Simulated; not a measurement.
# Al4Se3O16, PBE: a self-consistent calculation at fixed positions

Program: an electronic-structure code (development build), plane waves with its own PAW datasets. The cell is a crystal's, with a point defect. It was generated, and needn't be a real material.

## Input

Lengths are in Å, energies in eV and positions fractional. Keys for the starting density, mixing and convergence are left out.

```yaml
crystal:
  lattice:
    - [-7.593027, 2.523644, 3.443575]
    - [5.051262, -0.014496, 6.874034]
    - [-0.003021, 5.0497, -0.008468]
  atoms:
    - { symbol: Al, position: [0.989229, 0.017861, 0.987419] }
    - { symbol: Al, position: [0.993336, 0.501238, 0.478837] }
    - { symbol: Al, position: [0.483918, 0.75318, 0.76018] }
    - { symbol: Al, position: [0.503846, 0.254152, 0.260059] }
    - { symbol: Se, position: [0.380326, 0.572139, 0.260603] }
    - { symbol: Se, position: [0.394471, 0.046788, 0.830386] }
    - { symbol: Se, position: [0.85747, 0.812228, 0.574121] }
    - { symbol: O, position: [0.467605, 0.915001, 0.054649] }
    - { symbol: O, position: [0.439455, 0.4158, 0.521387] }
    - { symbol: O, position: [0.940398, 0.146633, 0.259711] }
    - { symbol: O, position: [0.959518, 0.638511, 0.7028] }
    - { symbol: O, position: [0.328139, 0.768865, 0.655603] }
    - { symbol: O, position: [0.314826, 0.257435, 0.151202] }
    - { symbol: O, position: [0.805045, 0.966657, 0.889107] }
    - { symbol: O, position: [0.804195, 0.464042, 0.384938] }
    - { symbol: O, position: [0.159711, 0.491773, 0.105688] }
    - { symbol: O, position: [0.128385, 0.055211, 0.670198] }
    - { symbol: O, position: [0.68587, 0.765033, 0.410547] }
    - { symbol: O, position: [0.681812, 0.289718, 0.846447] }
    - { symbol: O, position: [0.043056, 0.321707, 0.747029] }
    - { symbol: O, position: [0.109257, 0.862622, 0.124955] }
    - { symbol: O, position: [0.584283, 0.592383, 0.91011] }
    - { symbol: O, position: [0.614721, 0.129746, 0.404189] }
kpoints:
  mp_grid: { grid: [3, 2, 4], shift: [0.5, 0.5, 0.5] }
magnetization:
  spin_polarized: false
scf:
  occupations: { method: fermi_dirac }
  lower_state_search: "off"
hamiltonian:
  pseudopotentials: { kind: paw }
  xc: pbe
basis:
  ecutwfc: 420
```

## Result

- Free energy: -27601.5396 eV per cell, -1200.0669 eV per atom (its zero depends on the PAW datasets)
- Energy extrapolated to zero smearing: -27601.0747 eV per cell
- Valence electrons: 156
- k-points at the start of the run: 12
- Spin: not polarised

Electrons near each atom are the smooth valence density's integral over a sphere (radii in Å: Al 1.40, Se 1.40, O 0.95). The spheres may overlap, only waves up to 11 Å⁻¹ are summed, and the values aren't ionic charges.

| Atom | Electrons |
|---|---|
| Al 1 | 3.98 |
| Al 2 | 3.46 |
| Al 3 | 3.39 |
| Al 4 | 2.74 |
| Se 5 | 14.55 |
| Se 6 | 14.57 |
| Se 7 | 14.84 |
| O 8 | 5.50 |
| O 9 | 5.43 |
| O 10 | 5.38 |
| O 11 | 5.63 |
| O 12 | 5.59 |
| O 13 | 5.39 |
| O 14 | 5.52 |
| O 15 | 5.36 |
| O 16 | 5.34 |
| O 17 | 5.46 |
| O 18 | 5.51 |
| O 19 | 5.20 |
| O 20 | 5.18 |
| O 21 | 5.31 |
| O 22 | 5.42 |
| O 23 | 5.39 |

Long-wave Fourier components of the smooth valence density, as its integral over the cell times exp(-iG·r), in electrons:

| h k l | d, Å | Re | Im |
|---|---|---|---|
| 0 1 0 | 8.348 | 5.88 | 11.4 |
| 1 0 0 | 8.159 | -11.1 | -3.83 |
| 1 -1 0 | 6.548 | 11.6 | 0.52 |
| 1 1 0 | 5.314 | -3.40 | 7.11 |
| 0 0 1 | 4.825 | -4.24 | 7.27 |
| 1 0 1 | 4.823 | -16.8 | -10.6 |
| 1 -1 1 | 4.297 | 7.71 | -2.99 |
| 0 1 1 | 4.286 | 5.87 | 9.60 |
| 0 2 0 | 4.174 | 8.44 | -3.33 |
| 2 0 0 | 4.080 | 6.54 | 28.4 |
| 0 1 -1 | 4.077 | 12.2 | -30.5 |
| 1 -2 0 | 4.071 | -1.00 | -28.3 |
| 1 1 1 | 4.064 | 10.2 | -27.4 |
| 2 -1 0 | 4.005 | 14.5 | 6.71 |

This state isn't known to be the ground state.
